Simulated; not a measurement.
# ScCo3B2, a composed functional: a self-consistent calculation at fixed positions

Program: an electronic-structure code (development build), plane waves with its own PAW datasets. The cell is strained, with displaced atoms. It was generated, and needn't be a real material.

## Input

Lengths are in Å, energies in eV and positions fractional. Keys for the starting density, mixing and convergence are left out.

```yaml
crystal:
  lattice:
    - [4.722102, -0.027075, -0.088741]
    - [-2.384499, 4.159604, 0.021991]
    - [-0.054036, -0.015736, 2.84713]
  atoms:
    - { symbol: Sc, position: [0.994068, 0.995064, 0.003476] }
    - { symbol: Co, position: [0.504944, 0.005886, 0.501796] }
    - { symbol: Co, position: [0.506125, 0.504677, 0.489583] }
    - { symbol: Co, position: [0.992675, 0.499017, 0.512425] }
    - { symbol: B, position: [0.331221, 0.667076, 0.002434] }
    - { symbol: B, position: [0.66755, 0.336756, 0.004509] }
kpoints:
  mp_grid: { grid: [3, 3, 4], shift: [0, 0, 0] }
magnetization:
  spin_polarized: false
scf:
  occupations: { method: fermi_dirac, width: 0.0706 }
hamiltonian:
  pseudopotentials: { kind: paw }
  xc:
    exchange: pbe
    correlation: pbe
    exx: { coeff: 0.15, omega: 0.307 }
basis:
  ecutwfc: 420
```

## Result

The hybrid ran on the mesh above. Its free energy and density were then corrected to a 5×4×6 mesh, by adding the change that a PBE run showed between the two meshes.

- Free energy: -17824.3388 eV per cell, -2970.7231 eV per atom (its zero depends on the PAW datasets)
- Valence electrons: 68
- k-points at the start of the run: 19
- Spin: not polarised

Electrons near each atom are the smooth valence density's integral over a sphere (radii in Å: Sc 1.40, Co 1.39, B 1.15). The spheres may overlap, only waves up to 11 Å⁻¹ are summed, and the values aren't ionic charges.

| Atom | Electrons |
|---|---|
| Sc 1 | 9.84 |
| Co 2 | 17.90 |
| Co 3 | 17.93 |
| Co 4 | 17.99 |
| B 5 | 3.41 |
| B 6 | 3.53 |

Long-wave Fourier components of the smooth valence density, as its integral over the cell times exp(-iG·r), in electrons:

| h k l | d, Å | Re | Im |
|---|---|---|---|
| 0 1 0 | 4.146 | -8.51 | 0.07 |
| 1 -1 0 | 4.122 | -8.44 | -0.78 |
| 1 0 0 | 4.081 | -8.40 | 1.96 |
| 0 0 1 | 2.845 | -28.3 | 0.10 |
| 1 -2 0 | 2.397 | -4.28 | -0.41 |
| 1 0 -1 | 2.377 | 15.1 | -2.46 |
| 1 1 0 | 2.373 | -4.31 | -0.24 |
| 1 -1 -1 | 2.372 | 15.1 | 2.42 |
| 2 -1 0 | 2.360 | -4.28 | -0.44 |
| 0 1 -1 | 2.358 | 14.9 | 0.41 |
| 0 1 1 | 2.334 | 14.9 | 0.21 |
| 1 -1 1 | 2.312 | 14.8 | -1.17 |
| 1 0 1 | 2.293 | 14.7 | 0.28 |
| 0 2 0 | 2.073 | 33.0 | -0.90 |

This state isn't known to be the ground state.
